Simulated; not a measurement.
# Ni4P4, PBE0: a self-consistent calculation at fixed positions

Program: an electronic-structure code (development build), plane waves with its own PAW datasets. The cell is a known structure type with other elements put in, at an estimated volume. It was generated, and needn't be a real material.

## Input

Lengths are in Å, energies in eV and positions fractional. Keys for the starting density, mixing and convergence are left out.

```yaml
crystal:
  lattice:
    - [5.564225, 0.0, 0.0]
    - [0.0, 5.044473, 0.0]
    - [0.0, 0.0, 3.260622]
  atoms:
    - { symbol: Ni, position: [0.2, 0.005, 0.25] }
    - { symbol: Ni, position: [0.8, 0.995, 0.75] }
    - { symbol: Ni, position: [0.7, 0.495, 0.75] }
    - { symbol: Ni, position: [0.3, 0.505, 0.25] }
    - { symbol: P, position: [0.57, 0.19, 0.25] }
    - { symbol: P, position: [0.43, 0.81, 0.75] }
    - { symbol: P, position: [0.07, 0.31, 0.75] }
    - { symbol: P, position: [0.93, 0.69, 0.25] }
kpoints:
  mp_grid: { grid: [2, 3, 4], shift: [0, 0, 0] }
magnetization:
  spin_polarized: false
scf:
  occupations: { method: fermi_dirac, width: 0.0128 }
hamiltonian:
  pseudopotentials: { kind: paw }
  xc: pbe0
basis:
  ecutwfc: 420
```

## Result

The hybrid ran on the mesh above. Its free energy and density were then corrected to a 3×4×6 mesh, by adding the change that a PBE run showed between the two meshes.

- Free energy: -26379.1827 eV per cell, -3297.3978 eV per atom (its zero depends on the PAW datasets)
- Valence electrons: 92
- k-points at the start of the run: 12
- Spin: not polarised

Electrons near each atom are the smooth valence density's integral over a sphere (radii in Å: Ni 1.38, P 1.39). The spheres may overlap, only waves up to 11 Å⁻¹ are summed, and the values aren't ionic charges.

| Atom | Electrons |
|---|---|
| Ni 1 | 18.50 |
| Ni 2 | 18.50 |
| Ni 3 | 18.50 |
| Ni 4 | 18.50 |
| P 5 | 5.02 |
| P 6 | 5.02 |
| P 7 | 5.02 |
| P 8 | 5.02 |

Long-wave Fourier components of the smooth valence density, as its integral over the cell times exp(-iG·r), in electrons:

| h k l | d, Å | Re | Im |
|---|---|---|---|
| 1 1 0 | 3.737 | 15.1 | 0.00 |
| 1 -1 0 | 3.737 | 15.1 | 0.00 |
| 1 0 1 | 2.813 | -47.8 | 0.00 |
| 1 0 -1 | 2.813 | 47.8 | 0.00 |
| 2 0 0 | 2.782 | -39.0 | 0.00 |
| 0 2 0 | 2.522 | 46.5 | 0.00 |
| 1 1 1 | 2.457 | 2.83 | 0.00 |
| 1 1 -1 | 2.457 | -2.83 | 0.00 |
| 1 -1 1 | 2.457 | -2.83 | 0.00 |
| 1 -1 -1 | 2.457 | 2.83 | 0.00 |
| 2 1 0 | 2.436 | -3.56 | 0.00 |
| 2 -1 0 | 2.436 | 3.56 | 0.00 |
| 1 2 0 | 2.297 | -1.84 | 0.00 |
| 1 -2 0 | 2.297 | 1.84 | 0.00 |

This state isn't known to be the ground state.
